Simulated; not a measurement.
# Lu2As2F8, revPBE: a self-consistent calculation at fixed positions

Program: an electronic-structure code (development build), plane waves with its own PAW datasets. The cell is a known structure type with other elements put in, then strained and with its atoms displaced. It was generated, and needn't be a real material.

## Input

Lengths are in Å, energies in eV and positions fractional. Keys for the starting density, mixing and convergence are left out.

```yaml
crystal:
  lattice:
    - [-3.807945, 3.762603, 3.351324]
    - [3.788845, -3.748884, 3.314699]
    - [3.83539, 3.776329, -3.336014]
  atoms:
    - { symbol: Lu, position: [0.862711, 0.116858, 0.724644] }
    - { symbol: Lu, position: [0.102297, 0.855735, 0.246194] }
    - { symbol: As, position: [0.622617, 0.377147, 0.224891] }
    - { symbol: As, position: [0.340932, 0.625321, 0.742463] }
    - { symbol: F, position: [0.622548, 0.20901, 0.423113] }
    - { symbol: F, position: [0.190277, 0.214044, 0.540156] }
    - { symbol: F, position: [0.257817, 0.236168, 0.06669] }
    - { symbol: F, position: [0.228062, 0.663652, 0.930773] }
    - { symbol: F, position: [0.405275, 0.807098, 0.570986] }
    - { symbol: F, position: [0.841327, 0.391256, 0.06287] }
    - { symbol: F, position: [0.724509, 0.830787, 0.938142] }
    - { symbol: F, position: [0.779011, 0.722971, 0.427908] }
kpoints:
  mp_grid: { grid: [4, 4, 4], shift: [0.0, 0.5, 0.0] }
magnetization:
  spin_polarized: false
scf:
  occupations: { method: fermi_dirac }
  lower_state_search: "off"
hamiltonian:
  pseudopotentials: { kind: paw }
  xc: revpbe
basis:
  ecutwfc: 420
```

## Result

- Free energy: -45678.2019 eV per cell, -3806.5168 eV per atom (its zero depends on the PAW datasets)
- Energy extrapolated to zero smearing: -45678.1061 eV per cell
- Valence electrons: 136
- k-points at the start of the run: 32
- Spin: not polarised

Electrons near each atom are the smooth valence density's integral over a sphere (radii in Å: Lu 1.40, As 1.40, F 0.96). The spheres may overlap, only waves up to 11 Å⁻¹ are summed, and the values aren't ionic charges.

| Atom | Electrons |
|---|---|
| Lu 1 | 22.63 |
| Lu 2 | 22.69 |
| As 3 | 15.02 |
| As 4 | 15.93 |
| F 5 | 6.75 |
| F 6 | 6.73 |
| F 7 | 6.75 |
| F 8 | 6.95 |
| F 9 | 6.80 |
| F 10 | 6.76 |
| F 11 | 6.73 |
| F 12 | 6.79 |

Long-wave Fourier components of the smooth valence density, as its integral over the cell times exp(-iG·r), in electrons:

| h k l | d, Å | Re | Im |
|---|---|---|---|
| 0 0 1 | 5.380 | -1.44 | -1.48 |
| 1 -1 0 | 5.341 | -1.36 | 2.44 |
| 1 0 -1 | 5.032 | 6.82 | 0.38 |
| 0 1 0 | 5.004 | 10.3 | 3.00 |
| 1 0 0 | 5.004 | 11.5 | 1.73 |
| 0 1 -1 | 4.984 | -14.4 | -3.08 |
| 1 -1 -1 | 3.812 | 65.9 | 2.80 |
| 1 -1 1 | 3.769 | -69.3 | -7.10 |
| 1 1 -1 | 3.333 | -1.80 | 0.15 |
| 1 0 -2 | 3.041 | -5.43 | 1.91 |
| 0 1 1 | 3.033 | -6.59 | 5.59 |
| 2 -1 -1 | 3.031 | 2.25 | 0.58 |
| 1 0 1 | 3.022 | 3.00 | -4.05 |
| 0 1 -2 | 3.019 | 7.35 | -3.09 |

This state isn't known to be the ground state.
